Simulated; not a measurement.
# Rb8, a composed functional: a self-consistent calculation at fixed positions

Program: an electronic-structure code (development build), plane waves with its own PAW datasets. The system is an isolated atom, molecule or cluster in a periodic box.

## Input

Lengths are in Å, energies in eV and positions fractional. Keys for the starting density, mixing and convergence are left out.

```yaml
crystal:
  lattice:
    - [15.817684, 0.0, 0.0]
    - [0.0, 15.817684, 0.0]
    - [0.0, 0.0, 15.817684]
  atoms:
    - { symbol: Rb, position: [0.5, 0.5, 0.5] }
    - { symbol: Rb, position: [0.5, 0.681872186, 0.318127814] }
    - { symbol: Rb, position: [0.318127814, 0.318127814, 0.5] }
    - { symbol: Rb, position: [0.5, 0.318127814, 0.681872186] }
    - { symbol: Rb, position: [0.681872186, 0.681872186, 0.5] }
    - { symbol: Rb, position: [0.681872186, 0.5, 0.681872186] }
    - { symbol: Rb, position: [0.681872186, 0.318127814, 0.5] }
    - { symbol: Rb, position: [0.318127814, 0.681872186, 0.5] }
kpoints:
  mp_grid: { grid: [1, 1, 1], shift: [0.0, 0.0, 0.0] }
magnetization:
  spin_polarized: false
scf:
  occupations: { method: fermi_dirac, width: 0.0138 }
  lower_state_search: "off"
hamiltonian:
  pseudopotentials: { kind: paw }
  xc: { exchange: { pbe: 0.74, rpbe: 0.26 }, correlation: pbe }
basis:
  ecutwfc: 420
```

## Result

- Free energy: -26148.8777 eV per cell, -3268.6097 eV per atom (its zero depends on the PAW datasets)
- Energy extrapolated to zero smearing: -26148.8745 eV per cell
- Valence electrons: 72
- k-points at the start of the run: 1
- Spin: not polarised

Electrons near each atom are the smooth valence density's integral over a sphere (radii in Å: Rb 1.40). The spheres may overlap, only waves up to 11 Å⁻¹ are summed, and the values aren't ionic charges.

| Atom | Electrons |
|---|---|
| Rb 1 | 7.45 |
| Rb 2 | 7.44 |
| Rb 3 | 7.43 |
| Rb 4 | 7.44 |
| Rb 5 | 7.44 |
| Rb 6 | 7.44 |
| Rb 7 | 7.44 |
| Rb 8 | 7.43 |

Long-wave Fourier components of the smooth valence density, as its integral over the cell times exp(-iG·r), in electrons:

| h k l | d, Å | Re | Im |
|---|---|---|---|
| 0 0 1 | 15.818 | -54.0 | 7.90 |
| 0 1 0 | 15.818 | -39.1 | 0.00 |
| 1 0 0 | 15.818 | -44.1 | 7.94 |
| 0 1 1 | 11.185 | 42.2 | -7.59 |
| 0 1 -1 | 11.185 | 15.0 | 7.64 |
| 1 0 1 | 11.185 | 23.9 | -6.36 |
| 1 0 -1 | 11.185 | 37.5 | -0.01 |
| 1 1 0 | 11.185 | 24.6 | -7.57 |
| 1 -1 0 | 11.185 | 24.5 | -7.62 |
| 1 1 1 | 9.132 | -24.3 | 6.13 |
| 1 1 -1 | 9.132 | -11.3 | -0.05 |
| 1 -1 1 | 9.132 | 1.87 | 6.21 |
| 1 -1 -1 | 9.132 | -37.4 | 0.01 |
| 0 0 2 | 7.909 | 23.3 | -5.85 |

This state isn't known to be the ground state.
